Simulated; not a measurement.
# Ru4Y2Si4, PBE with spin-orbit coupling: a self-consistent calculation at fixed positions

Program: an electronic-structure code (development build), plane waves with its own PAW datasets. The cell is a known structure type with other elements put in, then strained and with its atoms displaced. It was generated, and needn't be a real material.

## Input

Lengths are in Å, energies in eV and positions fractional. Keys for the starting density, mixing and convergence are left out.

```yaml
crystal:
  lattice:
    - [4.041608, -0.005567, -0.001644]
    - [-0.005567, 4.059337, 0.002307]
    - [-0.003923, 0.005506, 9.65328]
  atoms:
    - { symbol: Ru, position: [0.75236, 0.265178, 0.991462] }
    - { symbol: Ru, position: [0.238954, 0.773332, 0.995511] }
    - { symbol: Ru, position: [0.265294, 0.26524, 0.62262] }
    - { symbol: Ru, position: [0.75099, 0.747857, 0.376379] }
    - { symbol: "Y", position: [0.227899, 0.252911, 0.261074] }
    - { symbol: "Y", position: [0.743123, 0.746717, 0.740308] }
    - { symbol: Si, position: [0.761422, 0.241025, 0.490167] }
    - { symbol: Si, position: [0.253838, 0.760717, 0.504048] }
    - { symbol: Si, position: [0.237454, 0.25125, 0.858908] }
    - { symbol: Si, position: [0.743272, 0.773925, 0.135521] }
kpoints:
  mp_grid: { grid: [5, 5, 2], shift: [0.0, 0.5, 0.5] }
magnetization:
  noncollinear: true
  spin_orbit: true
scf:
  occupations: { method: fermi_dirac }
hamiltonian:
  pseudopotentials: { kind: paw_fr }
  xc: pbe
basis:
  ecutwfc: 420
```

## Result

- Free energy: -33770.0345 eV per cell, -3377.0035 eV per atom (its zero depends on the PAW datasets)
- Energy extrapolated to zero smearing: -33769.9090 eV per cell
- Valence electrons: 102
- k-points at the start of the run: 25
- Spin: spinor wavefunctions, with every site's spin moment under 0.01 μB

Electrons near each atom are the smooth valence density's integral over a sphere (radii in Å: Ru 1.40, Y 1.40, Si 1.40). The spheres may overlap, only waves up to 11 Å⁻¹ are summed, and the values aren't ionic charges.

| Atom | Electrons |
|---|---|
| Ru 1 | 15.42 |
| Ru 2 | 15.42 |
| Ru 3 | 15.78 |
| Ru 4 | 15.81 |
| Y 5 | 8.93 |
| Y 6 | 8.94 |
| Si 7 | 4.09 |
| Si 8 | 4.08 |
| Si 9 | 4.16 |
| Si 10 | 3.97 |

Long-wave Fourier components of the smooth valence density, as its integral over the cell times exp(-iG·r), in electrons:

| h k l | d, Å | Re | Im |
|---|---|---|---|
| 0 0 1 | 9.653 | 4.82 | 1.14 |
| 0 0 2 | 4.827 | 15.0 | 2.44 |
| 0 1 0 | 4.059 | -0.41 | -0.05 |
| 1 0 0 | 4.042 | 0.79 | 0.14 |
| 0 1 1 | 3.744 | 7.29 | -0.88 |
| 0 1 -1 | 3.740 | -4.37 | 0.96 |
| 1 0 -1 | 3.729 | -4.02 | 1.97 |
| 1 0 1 | 3.727 | 7.25 | -1.71 |
| 0 0 3 | 3.218 | 31.9 | 2.36 |
| 0 1 2 | 3.108 | -14.7 | 0.56 |
| 0 1 -2 | 3.105 | 16.3 | -0.69 |
| 1 0 -2 | 3.100 | 17.3 | -1.52 |
| 1 0 2 | 3.098 | -16.6 | 1.26 |
| 1 -1 0 | 2.868 | 10.2 | -1.67 |

This state isn't known to be the ground state.
